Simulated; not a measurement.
# PdMo, r2SCAN: a self-consistent calculation at fixed positions

Program: an electronic-structure code (development build), plane waves with its own PAW datasets. The cell is a known structure type with other elements put in, at an estimated volume. It was generated, and needn't be a real material.

## Input

Lengths are in Å, energies in eV and positions fractional. Keys for the starting density, mixing and convergence are left out.

```yaml
crystal:
  lattice:
    - [3.063366, 0.0, 0.0]
    - [0.0, 3.063366, 0.0]
    - [0.0, 0.0, 3.063366]
  atoms:
    - { symbol: Pd, position: [0.0, 0.0, 0.0] }
    - { symbol: Mo, position: [0.5, 0.5, 0.5] }
kpoints:
  mp_grid: { grid: [6, 6, 6], shift: [0.5, 0.5, 0.5] }
magnetization:
  spin_polarized: false
scf:
  occupations: { method: cold, width: 0.1279 }
  lower_state_search: "off"
hamiltonian:
  pseudopotentials: { kind: paw }
  xc: r2scan
basis:
  ecutwfc: 500
```

## Result

- Free energy: -11952.1409 eV per cell, -5976.0704 eV per atom (its zero depends on the PAW datasets)
- Energy extrapolated to zero smearing: -11952.1408 eV per cell
- Valence electrons: 32
- k-points at the start of the run: 10
- Spin: not polarised

Electrons near each atom are the smooth valence density's integral over a sphere (radii in Å: Pd 1.40, Mo 1.40). The spheres may overlap, only waves up to 11 Å⁻¹ are summed, and the values aren't ionic charges.

| Atom | Electrons |
|---|---|
| Pd 1 | 17.80 |
| Mo 2 | 12.76 |

Long-wave Fourier components of the smooth valence density, as its integral over the cell times exp(-iG·r), in electrons:

| h k l | d, Å | Re | Im |
|---|---|---|---|
| 0 0 1 | 3.063 | 3.99 | 0.00 |
| 0 1 0 | 3.063 | 3.99 | 0.00 |
| 1 0 0 | 3.063 | 3.99 | 0.00 |
| 0 1 1 | 2.166 | 13.2 | 0.00 |
| 0 1 -1 | 2.166 | 13.2 | 0.00 |
| 1 0 1 | 2.166 | 13.2 | 0.00 |
| 1 0 -1 | 2.166 | 13.2 | 0.00 |
| 1 1 0 | 2.166 | 13.2 | 0.00 |
| 1 -1 0 | 2.166 | 13.2 | 0.00 |
| 1 1 1 | 1.769 | 2.59 | 0.00 |
| 1 1 -1 | 1.769 | 2.59 | 0.00 |
| 1 -1 1 | 1.769 | 2.59 | 0.00 |
| 1 -1 -1 | 1.769 | 2.59 | 0.00 |
| 0 0 2 | 1.532 | 6.81 | 0.00 |

This state isn't known to be the ground state.
